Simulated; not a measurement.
# Fe2Rb2S4, PBE: a self-consistent calculation at fixed positions

Program: an electronic-structure code (development build), plane waves with its own PAW datasets. The cell matches entry 1008341 of the Crystallography Open Database, at 1.017 times its volume per atom.

## Input

Lengths are in Å, energies in eV and positions fractional. Keys for the starting density, mixing and convergence are left out.

```yaml
crystal:
  lattice:
    - [3.642546, 5.913544, 0.0]
    - [3.642546, -5.913544, 0.0]
    - [2.054788, 0.0, -5.085779]
  atoms:
    - { symbol: Fe, position: [0.0, 0.0, 0.75] }
    - { symbol: Fe, position: [0.0, 0.0, 0.25] }
    - { symbol: Rb, position: [0.355, 0.645, 0.75] }
    - { symbol: Rb, position: [0.645, 0.355, 0.25] }
    - { symbol: S, position: [0.312, 0.106, 0.9] }
    - { symbol: S, position: [0.894, 0.688, 0.6] }
    - { symbol: S, position: [0.688, 0.894, 0.1] }
    - { symbol: S, position: [0.106, 0.312, 0.4] }
kpoints:
  mp_grid: { grid: [3, 3, 4], shift: [0.5, 0.5, 0.0] }
magnetization:
  spin_polarized: false
scf:
  occupations: { method: fermi_dirac }
  lower_state_search: "off"
hamiltonian:
  pseudopotentials: { kind: paw }
  xc: pbe
basis:
  ecutwfc: 420
```

## Result

- Free energy: -19108.7317 eV per cell, -2388.5915 eV per atom (its zero depends on the PAW datasets)
- Energy extrapolated to zero smearing: -19108.5714 eV per cell
- Valence electrons: 74
- k-points at the start of the run: 14
- Spin: not polarised

Electrons near each atom are the smooth valence density's integral over a sphere (radii in Å: Fe 1.40, Rb 1.40, S 1.32). The spheres may overlap, only waves up to 11 Å⁻¹ are summed, and the values aren't ionic charges.

| Atom | Electrons |
|---|---|
| Fe 1 | 15.71 |
| Fe 2 | 15.71 |
| Rb 3 | 7.45 |
| Rb 4 | 7.45 |
| S 5 | 5.25 |
| S 6 | 5.25 |
| S 7 | 5.25 |
| S 8 | 5.25 |

Long-wave Fourier components of the smooth valence density, as its integral over the cell times exp(-iG·r), in electrons:

| h k l | d, Å | Re | Im |
|---|---|---|---|
| 1 -1 0 | 5.913 | 30.8 | 0.00 |
| 1 0 0 | 5.865 | 24.2 | 0.00 |
| 0 1 0 | 5.865 | 24.2 | 0.00 |
| 0 1 1 | 4.667 | -3.18 | 0.00 |
| 1 0 1 | 4.667 | 3.18 | 0.00 |
| 1 -1 1 | 3.856 | -2.18 | 0.00 |
| 1 -1 -1 | 3.856 | 2.18 | 0.00 |
| 2 -1 0 | 3.405 | 31.8 | 0.00 |
| 1 -2 0 | 3.405 | 31.8 | 0.00 |
| 1 1 0 | 3.377 | 22.9 | 0.00 |
| 0 1 -1 | 3.342 | 14.5 | 0.00 |
| 1 0 -1 | 3.342 | -14.5 | 0.00 |
| 2 -1 1 | 3.114 | -3.04 | 0.00 |
| 1 -2 -1 | 3.114 | 3.04 | 0.00 |

This state isn't known to be the ground state.
